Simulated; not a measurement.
# P2EuMn2, PBE: a self-consistent calculation at fixed positions

Program: an electronic-structure code (development build), plane waves with its own PAW datasets. The cell is a known structure type with other elements put in, then strained and with its atoms displaced. It was generated, and needn't be a real material.

## Input

Lengths are in Å, energies in eV and positions fractional. Keys for the starting density, mixing and convergence are left out.

```yaml
crystal:
  lattice:
    - [2.116019, 3.665336, -0.011916]
    - [-2.103011, 3.657826, 0.027588]
    - [-0.066578, 0.015249, 7.075471]
  atoms:
    - { symbol: P, position: [0.328085, 0.33476, 0.262116] }
    - { symbol: P, position: [0.679032, 0.666853, 0.734689] }
    - { symbol: Eu, position: [0.985973, 0.022007, 0.003226] }
    - { symbol: Mn, position: [0.332065, 0.330728, 0.625612] }
    - { symbol: Mn, position: [0.680174, 0.653742, 0.377151] }
kpoints:
  mp_grid: { grid: [5, 5, 3], shift: [0.0, 0.5, 0.5] }
magnetization:
  spin_polarized: false
scf:
  occupations: { method: fermi_dirac }
  lower_state_search: "off"
hamiltonian:
  pseudopotentials: { kind: paw }
  xc: pbe
basis:
  ecutwfc: 420
```

## Result

- Free energy: -18069.8208 eV per cell, -3613.9642 eV per atom (its zero depends on the PAW datasets)
- Energy extrapolated to zero smearing: -18069.2464 eV per cell
- Valence electrons: 57
- k-points at the start of the run: 38
- Spin: not polarised

Electrons near each atom are the smooth valence density's integral over a sphere (radii in Å: P 1.39, Eu 1.40, Mn 1.40). The spheres may overlap, only waves up to 11 Å⁻¹ are summed, and the values aren't ionic charges.

| Atom | Electrons |
|---|---|
| P 1 | 4.47 |
| P 2 | 4.47 |
| Eu 3 | 14.66 |
| Mn 4 | 14.18 |
| Mn 5 | 14.18 |

Long-wave Fourier components of the smooth valence density, as its integral over the cell times exp(-iG·r), in electrons:

| h k l | d, Å | Re | Im |
|---|---|---|---|
| 0 0 1 | 7.074 | -5.54 | -0.14 |
| 1 1 0 | 3.662 | -3.38 | -0.61 |
| 1 0 0 | 3.661 | -1.69 | 1.46 |
| 0 1 0 | 3.650 | -3.61 | -2.14 |
| 0 0 2 | 3.537 | 6.40 | -0.55 |
| 1 0 -1 | 3.270 | 7.58 | 1.19 |
| 0 1 1 | 3.268 | 27.9 | -0.81 |
| 1 1 1 | 3.258 | 8.65 | -0.80 |
| 1 1 -1 | 3.246 | 28.0 | 0.22 |
| 1 0 1 | 3.233 | 27.2 | -0.23 |
| 0 1 -1 | 3.219 | 8.92 | -1.55 |
| 0 1 2 | 2.564 | -6.26 | -1.95 |
| 1 0 -2 | 2.562 | 25.2 | 0.66 |
| 1 1 2 | 2.550 | 24.8 | -0.85 |

This state isn't known to be the ground state.
